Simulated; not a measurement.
# Sb2Cd2Br2S4, a composed functional: a self-consistent calculation at fixed positions

Program: an electronic-structure code (development build), plane waves with its own PAW datasets. The cell is strained, with displaced atoms. It was generated, and needn't be a real material.

## Input

Lengths are in Å, energies in eV and positions fractional. Keys for the starting density, mixing and convergence are left out.

```yaml
crystal:
  lattice:
    - [0.047597, 3.868695, -0.00399]
    - [6.402814, -1.856021, -0.139186]
    - [0.396728, 0.012069, -9.59313]
  atoms:
    - { symbol: Sb, position: [0.238742, 0.559699, 0.331715] }
    - { symbol: Sb, position: [0.77215, 0.407862, 0.698992] }
    - { symbol: Cd, position: [0.935782, 0.963799, 0.999991] }
    - { symbol: Cd, position: [0.969179, 0.967837, 0.503909] }
    - { symbol: Br, position: [0.357058, 0.739836, 0.92354] }
    - { symbol: Br, position: [0.657903, 0.265006, 0.06504] }
    - { symbol: S, position: [0.319931, 0.694546, 0.545301] }
    - { symbol: S, position: [0.651016, 0.245869, 0.466995] }
    - { symbol: S, position: [0.936455, 0.862779, 0.2498] }
    - { symbol: S, position: [0.006058, 0.139499, 0.720373] }
kpoints:
  mp_grid: { grid: [5, 3, 2], shift: [0.0, 0.0, 0.0] }
magnetization:
  spin_polarized: false
scf:
  occupations: { method: fermi_dirac }
  lower_state_search: "off"
hamiltonian:
  pseudopotentials: { kind: paw }
  xc: { exchange: { rpbe: 0.77, pbe: 0.23 }, correlation: pbe }
basis:
  ecutwfc: 420
```

## Result

- Free energy: -38701.4425 eV per cell, -3870.1442 eV per atom (its zero depends on the PAW datasets)
- Energy extrapolated to zero smearing: -38701.4420 eV per cell
- Valence electrons: 108
- k-points at the start of the run: 16
- Spin: not polarised

Electrons near each atom are the smooth valence density's integral over a sphere (radii in Å: Sb 1.40, Cd 1.40, Br 1.40, S 1.32). The spheres may overlap, only waves up to 11 Å⁻¹ are summed, and the values aren't ionic charges.

| Atom | Electrons |
|---|---|
| Sb 1 | 12.99 |
| Sb 2 | 13.11 |
| Cd 3 | 18.81 |
| Cd 4 | 18.87 |
| Br 5 | 6.20 |
| Br 6 | 6.10 |
| S 7 | 5.51 |
| S 8 | 5.37 |
| S 9 | 5.32 |
| S 10 | 5.57 |

Long-wave Fourier components of the smooth valence density, as the integral over the cell of the density times exp(-iG·r), in electrons:

| h k l | d, Å | Re | Im |
|---|---|---|---|
| 0 0 1 | 9.582 | -11.3 | 2.23 |
| 0 1 0 | 6.414 | 16.4 | 4.91 |
| 0 1 1 | 5.493 | 19.4 | 1.29 |
| 0 1 -1 | 5.181 | -1.64 | 1.09 |
| 0 0 2 | 4.791 | 23.6 | 0.43 |
| 0 1 2 | 3.960 | 25.6 | 4.21 |
| 1 0 0 | 3.728 | 29.5 | 9.96 |
| 0 1 -2 | 3.727 | 46.0 | 11.7 |
| 1 -1 0 | 3.679 | 13.0 | 5.78 |
| 1 0 1 | 3.498 | -15.6 | 6.21 |
| 1 -1 -1 | 3.454 | -4.50 | 2.91 |
| 1 0 -1 | 3.452 | 9.57 | 4.22 |
| 1 -1 1 | 3.415 | 11.0 | -3.10 |
| 0 2 0 | 3.207 | 23.3 | 12.0 |

This state isn't known to be the ground state.
